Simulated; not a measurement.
# Ho3Au3Tl3, r2SCAN: a self-consistent calculation at fixed positions

Program: an electronic-structure code (development build), plane waves with its own PAW datasets. The cell is disordered. It was generated, and needn't be a real material.

## Input

Lengths are in Å, energies in eV and positions fractional. Keys for the starting density, mixing and convergence are left out.

```yaml
crystal:
  lattice:
    - [6.526377, -0.240203, 0.485894]
    - [0.205529, 5.646203, -0.23802]
    - [-0.443578, 1.359176, 5.961979]
  atoms:
    - { symbol: Ho, position: [0.198785, 0.55249, 0.575364] }
    - { symbol: Ho, position: [0.911741, 0.015681, 0.379676] }
    - { symbol: Ho, position: [0.863851, 0.198436, 0.854164] }
    - { symbol: Au, position: [0.658752, 0.546805, 0.483099] }
    - { symbol: Au, position: [0.475554, 0.133508, 0.637875] }
    - { symbol: Tl, position: [0.26914, 0.707418, 0.018513] }
    - { symbol: Tl, position: [0.449763, 0.933818, 0.307737] }
    - { symbol: Tl, position: [0.770573, 0.646718, 0.048459] }
    - { symbol: Au, position: [0.379876, 0.275444, 0.988153] }
kpoints:
  mp_grid: { grid: [3, 3, 3], shift: [0.0, 0.5, 0.0] }
magnetization:
  spin_polarized: false
scf:
  occupations: { method: fermi_dirac }
  lower_state_search: standard
hamiltonian:
  pseudopotentials: { kind: paw }
  xc: r2scan
basis:
  ecutwfc: 500
```

## Result

- Free energy: -107849.6987 eV per cell, -11983.2999 eV per atom (its zero depends on the PAW datasets)
- Valence electrons: 159
- Spin: not polarised

Electrons near each atom are the smooth valence density's integral over a sphere (radii in Å: Ho 1.40, Au 1.40, Tl 1.40). The spheres may overlap, only waves up to 11 Å⁻¹ are summed, and the values aren't ionic charges.

| Atom | Electrons |
|---|---|
| Ho 1 | 18.99 |
| Ho 2 | 18.93 |
| Ho 3 | 18.98 |
| Au 4 | 18.01 |
| Au 5 | 18.12 |
| Tl 6 | 11.49 |
| Tl 7 | 11.78 |
| Tl 8 | 11.40 |
| Au 9 | 18.11 |

Long-wave Fourier components of the smooth valence density, as its integral over the cell times exp(-iG·r), in electrons:

| h k l | d, Å | Re | Im |
|---|---|---|---|
| 1 0 0 | 6.549 | -15.0 | 2.84 |
| 0 0 1 | 6.033 | -11.9 | 7.87 |
| 0 1 0 | 5.565 | -0.31 | -13.6 |
| 0 1 1 | 4.510 | 25.7 | -21.7 |
| 1 0 -1 | 4.454 | -4.33 | -3.74 |
| 1 0 1 | 4.420 | 7.93 | -7.20 |
| 1 -1 0 | 4.245 | -1.49 | 3.83 |
| 1 1 0 | 4.236 | 8.47 | 15.3 |
| 0 1 -1 | 3.770 | -23.9 | 0.70 |
| 1 -1 -1 | 3.727 | 2.83 | 13.4 |
| 1 1 1 | 3.701 | -15.4 | -4.05 |
| 2 0 0 | 3.274 | -8.32 | 31.6 |
| 1 1 -1 | 3.272 | 9.20 | -3.69 |
| 1 -1 1 | 3.263 | -1.06 | -20.9 |

This state isn't known to be the ground state.
